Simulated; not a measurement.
# CoP, PBE: a self-consistent calculation at fixed positions

Program: an electronic-structure code (development build), plane waves with its own PAW datasets. The cell is a known structure type with other elements put in, then strained and with its atoms displaced. It was generated, and needn't be a real material.

## Input

Lengths are in Å, energies in eV and positions fractional. Keys for the starting density, mixing and convergence are left out.

```yaml
crystal:
  lattice:
    - [0.023287, 2.451257, 2.46034]
    - [2.453776, 0.019283, 2.464344]
    - [2.454053, 2.455538, 0.019006]
  atoms:
    - { symbol: Co, position: [0.48318, 0.513009, 0.465995] }
    - { symbol: P, position: [0.07446, 0.996305, 0.946762] }
kpoints:
  mp_grid: { grid: [6, 6, 6], shift: [0.5, 0.5, 0.0] }
magnetization:
  spin_polarized: false
scf:
  occupations: { method: fermi_dirac }
  lower_state_search: "off"
hamiltonian:
  pseudopotentials: { kind: paw }
  xc: pbe
basis:
  ecutwfc: 420
```

## Result

- Free energy: -5881.7336 eV per cell, -2940.8668 eV per atom (its zero depends on the PAW datasets)
- Energy extrapolated to zero smearing: -5881.6987 eV per cell
- Valence electrons: 22
- k-points at the start of the run: 108
- Spin: not polarised

Electrons near each atom are the smooth valence density's integral over a sphere (radii in Å: Co 1.39, P 1.39). The spheres may overlap, only waves up to 11 Å⁻¹ are summed, and the values aren't ionic charges.

| Atom | Electrons |
|---|---|
| Co 1 | 16.71 |
| P 2 | 4.59 |

Long-wave Fourier components of the smooth valence density, as its integral over the cell times exp(-iG·r), in electrons:

| h k l | d, Å | Re | Im |
|---|---|---|---|
| 1 1 1 | 2.848 | -10.4 | -3.12 |
| 0 0 1 | 2.819 | -10.5 | -2.07 |
| 0 1 0 | 2.819 | -10.6 | 1.05 |
| 1 0 0 | 2.812 | -10.8 | -2.06 |
| 1 1 0 | 2.453 | 12.0 | -0.11 |
| 1 0 1 | 2.444 | 11.5 | 3.40 |
| 0 1 1 | 2.442 | 11.9 | 1.77 |
| 1 2 1 | 1.739 | 8.28 | 1.30 |
| 2 1 1 | 1.736 | 7.87 | 2.83 |
| 1 1 2 | 1.736 | 7.53 | 3.65 |
| 0 1 -1 | 1.726 | 7.95 | -2.42 |
| 1 0 -1 | 1.722 | 8.25 | -0.88 |
| 1 -1 0 | 1.719 | 8.13 | 1.56 |
| 2 2 1 | 1.486 | -6.93 | -1.70 |

This state isn't known to be the ground state.
